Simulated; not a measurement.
# CuO2Ca2Br2, PBE +U: a self-consistent calculation at fixed positions

Program: an electronic-structure code (development build), plane waves with its own PAW datasets. The cell is strained, with displaced atoms. It was generated, and needn't be a real material.

## Input

Lengths are in Å, energies in eV and positions fractional. Keys for the starting density, mixing and convergence are left out.

```yaml
crystal:
  lattice:
    - [0.065209, 3.627725, 0.047615]
    - [3.778047, 0.065209, -0.040405]
    - [2.011635, 1.7404, -8.813971]
  atoms:
    - { symbol: Cu, position: [0.015728, 0.971081, 0.004906], spin: 0.38 }
    - { symbol: O, position: [0.474456, 0.013557, 0.9962], spin: 0.6 }
    - { symbol: O, position: [0.9939, 0.539147, 0.990319], spin: 0.6 }
    - { symbol: Ca, position: [0.409897, 0.392398, 0.187991], spin: 0.6 }
    - { symbol: Ca, position: [0.563529, 0.600193, 0.816931], spin: 0.6 }
    - { symbol: Br, position: [0.149018, 0.164483, 0.659584], spin: 0.6 }
    - { symbol: Br, position: [0.830999, 0.817026, 0.327101], spin: 0.6 }
kpoints:
  mp_grid: { grid: [5, 5, 2], shift: [0.0, 0.0, 0.0] }
magnetization:
  spin_polarized: true
scf:
  occupations: { method: fermi_dirac }
  lower_state_search: "off"
hamiltonian:
  pseudopotentials: { kind: paw }
  xc: pbe
  hubbard:
    projectors: all-electron-ortho-atomic
    sites: [{ species: Cu, l: d, u: 6.84, j: 0.96 }]
basis:
  ecutwfc: 420
```

## Result

- Free energy: -16965.4289 eV per cell, -2423.6327 eV per atom (its zero depends on the PAW datasets)
- Valence electrons: 65
- Spin: collinear
- Total spin moment of the cell: about 0.7 μB

Electrons near each atom are the smooth valence density's integral over a sphere (radii in Å: Cu 1.40, O 0.95, Ca 1.40, Br 1.40). The spheres may overlap, only waves up to 11 Å⁻¹ are summed, and the values aren't ionic charges. The spin moments are the program's own, from other spheres that don't overlap.

| Atom | Electrons | Spin moment, μB |
|---|---|---|
| Cu 1 | 20.44 | 0.41 |
| O 2 | 5.83 | 0.09 |
| O 3 | 5.81 | 0.09 |
| Ca 4 | 8.56 | 0.00 |
| Ca 5 | 8.60 | 0.00 |
| Br 6 | 6.18 | 0.00 |
| Br 7 | 6.20 | 0.00 |

Eigenvalues of the Hubbard occupation matrices (spin up; spin down):

- Cu 1 3d: 0.94 0.97 0.99 1.00 1.00; 0.56 0.97 0.99 0.99 1.00

Long-wave Fourier components of the smooth valence density, as its integral over the cell times exp(-iG·r), in electrons:

| h k l | d, Å | Re | Im |
|---|---|---|---|
| 0 0 1 | 8.814 | 30.8 | -0.40 |
| 0 0 2 | 4.407 | 12.6 | -0.23 |
| 0 1 1 | 3.708 | 8.39 | 3.32 |
| 0 1 0 | 3.676 | 8.79 | 3.60 |
| 1 0 0 | 3.569 | 8.26 | -2.83 |
| 1 0 1 | 3.533 | 8.92 | -2.72 |
| 0 1 2 | 3.208 | 9.56 | 1.21 |
| 0 1 -1 | 3.146 | 11.1 | 4.04 |
| 1 0 -1 | 3.121 | 9.34 | -1.77 |
| 1 0 2 | 3.050 | 11.6 | -3.28 |
| 0 0 3 | 2.938 | 18.1 | 0.99 |
| 1 1 1 | 2.663 | 19.9 | 2.56 |
| 0 1 3 | 2.605 | 24.8 | 1.51 |
| 1 -1 0 | 2.570 | 18.8 | -5.25 |

This state isn't known to be the ground state.
